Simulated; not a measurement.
# ZnY, PBE: a self-consistent calculation at fixed positions

Program: an electronic-structure code (development build), plane waves with its own PAW datasets. The cell is a known structure type with other elements put in, then strained and with its atoms displaced. It was generated, and needn't be a real material.

## Input

Lengths are in Å, energies in eV and positions fractional. Keys for the starting density, mixing and convergence are left out.

```yaml
crystal:
  lattice:
    - [3.451335, -0.0002, -0.009631]
    - [-0.0002, 3.454721, 0.00098]
    - [-0.009631, 0.00098, 3.443645]
  atoms:
    - { symbol: Zn, position: [0.928847, 0.069538, 0.14493] }
    - { symbol: "Y", position: [0.465822, 0.594641, 0.480875] }
kpoints:
  mp_grid: { grid: [5, 5, 5], shift: [0.5, 0.5, 0.0] }
magnetization:
  spin_polarized: false
scf:
  occupations: { method: fermi_dirac }
  lower_state_search: "off"
hamiltonian:
  pseudopotentials: { kind: paw }
  xc: pbe
basis:
  ecutwfc: 420
```

## Result

- Free energy: -7167.6323 eV per cell, -3583.8162 eV per atom (its zero depends on the PAW datasets)
- Energy extrapolated to zero smearing: -7167.6003 eV per cell
- Valence electrons: 23
- k-points at the start of the run: 63
- Spin: not polarised

Electrons near each atom are the smooth valence density's integral over a sphere (radii in Å: Zn 1.40, Y 1.40). The spheres may overlap, only waves up to 11 Å⁻¹ are summed, and the values aren't ionic charges.

| Atom | Electrons |
|---|---|
| Zn 1 | 11.49 |
| Y 2 | 9.08 |

Long-wave Fourier components of the smooth valence density, as its integral over the cell times exp(-iG·r), in electrons:

| h k l | d, Å | Re | Im |
|---|---|---|---|
| 0 1 0 | 3.455 | 3.21 | -0.43 |
| 1 0 0 | 3.451 | 2.25 | 2.65 |
| 0 0 1 | 3.444 | -0.48 | -7.97 |
| 1 0 -1 | 2.445 | 5.51 | 7.61 |
| 1 -1 0 | 2.442 | 7.42 | 8.58 |
| 1 1 0 | 2.442 | 11.1 | -1.39 |
| 0 1 1 | 2.440 | 5.16 | -9.01 |
| 0 1 -1 | 2.438 | 9.55 | 0.78 |
| 1 0 1 | 2.431 | 10.3 | -2.00 |
| 1 -1 -1 | 1.996 | -3.64 | 4.24 |
| 1 1 -1 | 1.995 | 1.20 | 6.37 |
| 1 1 1 | 1.988 | 1.09 | -4.15 |
| 1 -1 1 | 1.988 | 4.50 | -2.48 |
| 0 2 0 | 1.727 | 4.31 | -6.12 |

This state isn't known to be the ground state.
